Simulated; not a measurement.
# O5NdBaEr2, a composed functional: a self-consistent calculation at fixed positions

Program: an electronic-structure code (development build), plane waves with its own PAW datasets. The cell is a known structure type with other elements put in, at an estimated volume. It was generated, and needn't be a real material.

## Input

Lengths are in Å, energies in eV and positions fractional. Keys for the starting density, mixing and convergence are left out.

```yaml
crystal:
  lattice:
    - [4.206653, 0.0, 0.0]
    - [0.0, 4.174255, 0.0]
    - [0.0, 0.0, 8.000157]
  atoms:
    - { symbol: O, position: [0.0, 0.0, 0.5] }
    - { symbol: O, position: [0.5, 0.0, 0.1971] }
    - { symbol: O, position: [0.5, 0.0, 0.8029] }
    - { symbol: O, position: [0.0, 0.5, 0.1982] }
    - { symbol: O, position: [0.0, 0.5, 0.8018] }
    - { symbol: Nd, position: [0.5, 0.5, 0.0] }
    - { symbol: Ba, position: [0.5, 0.5, 0.5] }
    - { symbol: Er, position: [0.0, 0.0, 0.2456] }
    - { symbol: Er, position: [0.0, 0.0, 0.7544] }
kpoints:
  mp_grid: { grid: [4, 4, 3], shift: [0.5, 0.0, 0.5] }
magnetization:
  spin_polarized: false
scf:
  occupations: { method: fermi_dirac, width: 0.0129 }
  lower_state_search: "off"
hamiltonian:
  pseudopotentials: { kind: paw }
  xc: { exchange: rpw86, correlation: lyp }
basis:
  ecutwfc: 420
```

## Result

- Free energy: -40553.7651 eV per cell, -4505.9739 eV per atom (its zero depends on the PAW datasets)
- Energy extrapolated to zero smearing: -40553.7465 eV per cell
- Valence electrons: 98
- k-points at the start of the run: 12
- Spin: not polarised

Electrons near each atom are the smooth valence density's integral over a sphere (radii in Å: O 0.95, Nd 1.40, Ba 1.40, Er 1.40). The spheres may overlap, only waves up to 11 Å⁻¹ are summed, and the values aren't ionic charges.

| Atom | Electrons |
|---|---|
| O 1 | 5.78 |
| O 2 | 5.73 |
| O 3 | 5.73 |
| O 4 | 5.74 |
| O 5 | 5.74 |
| Nd 6 | 11.44 |
| Ba 7 | 7.35 |
| Er 8 | 20.66 |
| Er 9 | 20.66 |

Long-wave Fourier components of the smooth valence density, as its integral over the cell times exp(-iG·r), in electrons:

| h k l | d, Å | Re | Im |
|---|---|---|---|
| 0 0 1 | 8.000 | 6.83 | 0.00 |
| 1 0 0 | 4.207 | 25.5 | 0.00 |
| 0 1 0 | 4.174 | 25.4 | 0.00 |
| 0 0 2 | 4.000 | -31.4 | 0.00 |
| 1 0 1 | 3.723 | -7.82 | 0.00 |
| 1 0 -1 | 3.723 | -7.82 | 0.00 |
| 0 1 1 | 3.701 | -7.66 | 0.00 |
| 0 1 -1 | 3.701 | -7.66 | 0.00 |
| 1 1 0 | 2.963 | 25.0 | 0.00 |
| 1 -1 0 | 2.963 | 25.0 | 0.00 |
| 1 0 2 | 2.899 | -33.6 | 0.00 |
| 1 0 -2 | 2.899 | -33.6 | 0.00 |
| 0 1 2 | 2.888 | -33.3 | 0.00 |
| 0 1 -2 | 2.888 | -33.3 | 0.00 |

This state isn't known to be the ground state.
